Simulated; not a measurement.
# Nd2Ga2, PBE +U: a self-consistent calculation at fixed positions

Program: an electronic-structure code (development build), plane waves with its own PAW datasets. The cell matches entry 1522779 of the Crystallography Open Database, at 1.038 times its volume per atom.

## Input

Lengths are in Å, energies in eV and positions fractional. Keys for the starting density, mixing and convergence are left out.

```yaml
crystal:
  lattice:
    - [2.24492821, 5.68445181, 0.0]
    - [2.24492821, -5.68445181, 0.0]
    - [0.0, 0.0, -4.23372707]
  atoms:
    - { symbol: Nd, position: [0.1421, 0.8579, 0.75], spin: 3.0 }
    - { symbol: Nd, position: [0.8579, 0.1421, 0.25], spin: 3.0 }
    - { symbol: Ga, position: [0.4237, 0.5763, 0.75], spin: 0.0 }
    - { symbol: Ga, position: [0.5763, 0.4237, 0.25], spin: 0.0 }
kpoints:
  mp_grid: { grid: [4, 4, 4], shift: [0.5, 0.5, 0.0] }
magnetization:
  spin_polarized: true
scf:
  occupations: { method: fermi_dirac }
hamiltonian:
  pseudopotentials: { kind: paw }
  xc: pbe
  hubbard:
    projectors: all-electron-ortho-atomic
    sites: [{ species: Nd, l: f, u_eff: 3.72 }]
basis:
  ecutwfc: 420
```

## Result

- Free energy: -22229.0999 eV per cell, -5557.2750 eV per atom (its zero depends on the PAW datasets)
- Energy extrapolated to zero smearing: -22229.0250 eV per cell
- Valence electrons: 54
- k-points at the start of the run: 32 (the crystal's symmetry wasn't imposed)
- Spin: collinear
- Total spin moment of the cell: about 7.0 μB

Electrons near each atom are the smooth valence density's integral over a sphere (radii in Å: Nd 1.40, Ga 1.40). The spheres may overlap, only waves up to 11 Å⁻¹ are summed, and the values aren't ionic charges. The spin moments are the program's own, from other spheres that don't overlap.

| Atom | Electrons | Spin moment, μB |
|---|---|---|
| Nd 1 | 11.47 | 3.19 |
| Nd 2 | 11.47 | 3.19 |
| Ga 3 | 12.04 | -0.01 |
| Ga 4 | 12.04 | -0.01 |

Long-wave Fourier components of the smooth valence density, as its integral over the cell times exp(-iG·r), in electrons:

| h k l | d, Å | Re | Im |
|---|---|---|---|
| 1 -1 0 | 5.684 | 8.70 | 0.00 |
| 0 1 0 | 4.176 | -7.46 | 0.00 |
| 1 0 0 | 4.176 | -7.46 | 0.00 |
| 1 -1 1 | 3.396 | -1.42 | 0.00 |
| 1 -1 -1 | 3.396 | 1.42 | 0.00 |
| 0 1 1 | 2.973 | -18.3 | 0.00 |
| 0 1 -1 | 2.973 | 18.3 | 0.00 |
| 1 0 1 | 2.973 | 18.3 | 0.00 |
| 1 0 -1 | 2.973 | -18.3 | 0.00 |
| 1 -2 0 | 2.896 | -13.4 | 0.00 |
| 2 -1 0 | 2.896 | -13.4 | 0.00 |
| 2 -2 0 | 2.842 | -17.1 | 0.00 |
| 1 -2 1 | 2.390 | 19.6 | 0.00 |
| 1 -2 -1 | 2.390 | -19.6 | 0.00 |

This state isn't known to be the ground state. An open f shell has many self-consistent states, and a run often ends in a higher one.
